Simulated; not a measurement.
# CsClO3, r2SCAN: a self-consistent calculation at fixed positions

Program: an electronic-structure code (development build), plane waves with its own PAW datasets. The cell is strained, with displaced atoms. It was generated, and needn't be a real material.

## Input

Lengths are in Å, energies in eV and positions fractional. Keys for the starting density, mixing and convergence are left out.

```yaml
crystal:
  lattice:
    - [3.227257, 1.95999, 2.801927]
    - [-3.167036, 1.870789, 2.791746]
    - [-0.04714, -3.666448, 2.686075]
  atoms:
    - { symbol: Cs, position: [0.989583, 0.979316, 0.001006] }
    - { symbol: Cl, position: [0.475522, 0.443751, 0.462166] }
    - { symbol: O, position: [0.520726, 0.167008, 0.519257] }
    - { symbol: O, position: [0.511521, 0.493022, 0.180358] }
    - { symbol: O, position: [0.124732, 0.502254, 0.579025] }
kpoints:
  mp_grid: { grid: [4, 4, 4], shift: [0.0, 0.0, 0.0] }
magnetization:
  spin_polarized: false
scf:
  occupations: { method: gaussian, width: 0.0203 }
  lower_state_search: "off"
hamiltonian:
  pseudopotentials: { kind: paw }
  xc: r2scan
basis:
  ecutwfc: 500
```

## Result

- Free energy: -8468.6518 eV per cell, -1693.7304 eV per atom (its zero depends on the PAW datasets)
- Energy extrapolated to zero smearing: -8468.6518 eV per cell
- Valence electrons: 34
- k-points at the start of the run: 36
- Spin: not polarised

Electrons near each atom are the smooth valence density's integral over a sphere (radii in Å: Cs 1.40, Cl 1.28, O 0.95). The spheres may overlap, only waves up to 11 Å⁻¹ are summed, and the values aren't ionic charges.

| Atom | Electrons |
|---|---|
| Cs 1 | 6.69 |
| Cl 2 | 10.31 |
| O 3 | 6.29 |
| O 4 | 6.27 |
| O 5 | 5.63 |

Long-wave Fourier components of the smooth valence density, as its integral over the cell times exp(-iG·r), in electrons:

| h k l | d, Å | Re | Im |
|---|---|---|---|
| 1 0 0 | 4.694 | -6.07 | -3.14 |
| 0 1 0 | 4.607 | -7.31 | -5.66 |
| 0 0 1 | 4.542 | -7.15 | -2.64 |
| 1 1 0 | 3.388 | 6.46 | 10.1 |
| 0 1 1 | 3.296 | 6.65 | 8.43 |
| 1 0 1 | 3.275 | 8.33 | 9.15 |
| 1 0 -1 | 3.253 | 4.76 | -2.81 |
| 1 -1 0 | 3.196 | 5.15 | -1.82 |
| 0 1 -1 | 3.176 | 6.25 | 2.43 |
| 1 1 1 | 2.758 | 4.30 | -13.2 |
| 1 1 -1 | 2.675 | 7.48 | -1.31 |
| 1 -1 -1 | 2.640 | 8.03 | 6.83 |
| 1 -1 1 | 2.588 | 4.82 | -4.88 |
| 2 0 0 | 2.347 | 10.7 | -4.56 |

This state isn't known to be the ground state.
